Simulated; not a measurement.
# S8B4Ba2, PBE: a self-consistent calculation at fixed positions

Program: an electronic-structure code (development build), plane waves with its own PAW datasets. The cell is strained, with displaced atoms. It was generated, and needn't be a real material.

## Input

Lengths are in Å, energies in eV and positions fractional. Keys for the starting density, mixing and convergence are left out.

```yaml
crystal:
  lattice:
    - [6.89285, 0.085003, -0.109408]
    - [3.346034, -7.656416, -0.11593]
    - [2.330002, -0.016334, -5.824272]
  atoms:
    - { symbol: S, position: [0.297369, 0.032396, 0.754619] }
    - { symbol: S, position: [0.305379, 0.962457, 0.294127] }
    - { symbol: B, position: [0.867493, 0.701148, 0.628977] }
    - { symbol: B, position: [0.607151, 0.283326, 0.155781] }
    - { symbol: B, position: [0.434392, 0.05424, 0.94531] }
    - { symbol: B, position: [0.485254, 0.947715, 0.442716] }
    - { symbol: S, position: [0.430999, 0.268923, 0.946844] }
    - { symbol: S, position: [0.749042, 0.687739, 0.458494] }
    - { symbol: Ba, position: [0.895535, 0.303078, 0.545675] }
    - { symbol: Ba, position: [0.238398, 0.690358, 0.025393] }
    - { symbol: S, position: [0.665841, 0.080275, 0.371086] }
    - { symbol: S, position: [0.814581, 0.900075, 0.830677] }
    - { symbol: S, position: [0.137863, 0.56568, 0.587805] }
    - { symbol: S, position: [0.736081, 0.432783, 0.058345] }
kpoints:
  mp_grid: { grid: [3, 3, 3], shift: [0.5, 0.0, 0.0] }
magnetization:
  spin_polarized: false
scf:
  occupations: { method: fermi_dirac }
  lower_state_search: "off"
hamiltonian:
  pseudopotentials: { kind: paw }
  xc: pbe
basis:
  ecutwfc: 420
```

## Result

- Free energy: -19749.5388 eV per cell, -1410.6813 eV per atom (its zero depends on the PAW datasets)
- Energy extrapolated to zero smearing: -19749.5388 eV per cell
- Valence electrons: 80
- k-points at the start of the run: 14
- Spin: not polarised

Electrons near each atom are the smooth valence density's integral over a sphere (radii in Å: S 1.32, B 1.15, Ba 1.40). The spheres may overlap, only waves up to 11 Å⁻¹ are summed, and the values aren't ionic charges.

| Atom | Electrons |
|---|---|
| S 1 | 5.62 |
| S 2 | 5.57 |
| B 3 | 3.60 |
| B 4 | 2.95 |
| B 5 | 3.05 |
| B 6 | 3.23 |
| S 7 | 5.55 |
| S 8 | 5.74 |
| Ba 9 | 7.34 |
| Ba 10 | 7.31 |
| S 11 | 5.52 |
| S 12 | 5.25 |
| S 13 | 5.58 |
| S 14 | 5.56 |

Long-wave Fourier components of the smooth valence density, as the integral over the cell of the density times exp(-iG·r), in electrons:

| h k l | d, Å | Re | Im |
|---|---|---|---|
| 0 1 0 | 7.696 | 4.86 | 0.12 |
| 1 0 0 | 5.938 | -3.78 | 2.76 |
| 1 1 0 | 5.815 | -5.24 | 1.53 |
| 0 0 1 | 5.786 | -2.01 | 2.75 |
| 1 0 1 | 5.158 | -7.62 | -1.87 |
| 1 1 1 | 5.125 | 7.29 | 1.28 |
| 0 1 1 | 4.661 | -2.27 | -1.66 |
| 0 1 -1 | 4.589 | -0.04 | -1.26 |
| 1 -1 0 | 4.051 | -14.0 | -9.41 |
| 1 2 0 | 3.936 | -11.3 | -4.83 |
| 0 2 0 | 3.848 | 0.75 | -1.67 |
| 1 -1 1 | 3.756 | 2.00 | -2.15 |
| 1 2 1 | 3.719 | -1.56 | 6.27 |
| 1 0 -1 | 3.561 | -9.54 | -12.4 |

This state isn't known to be the ground state.
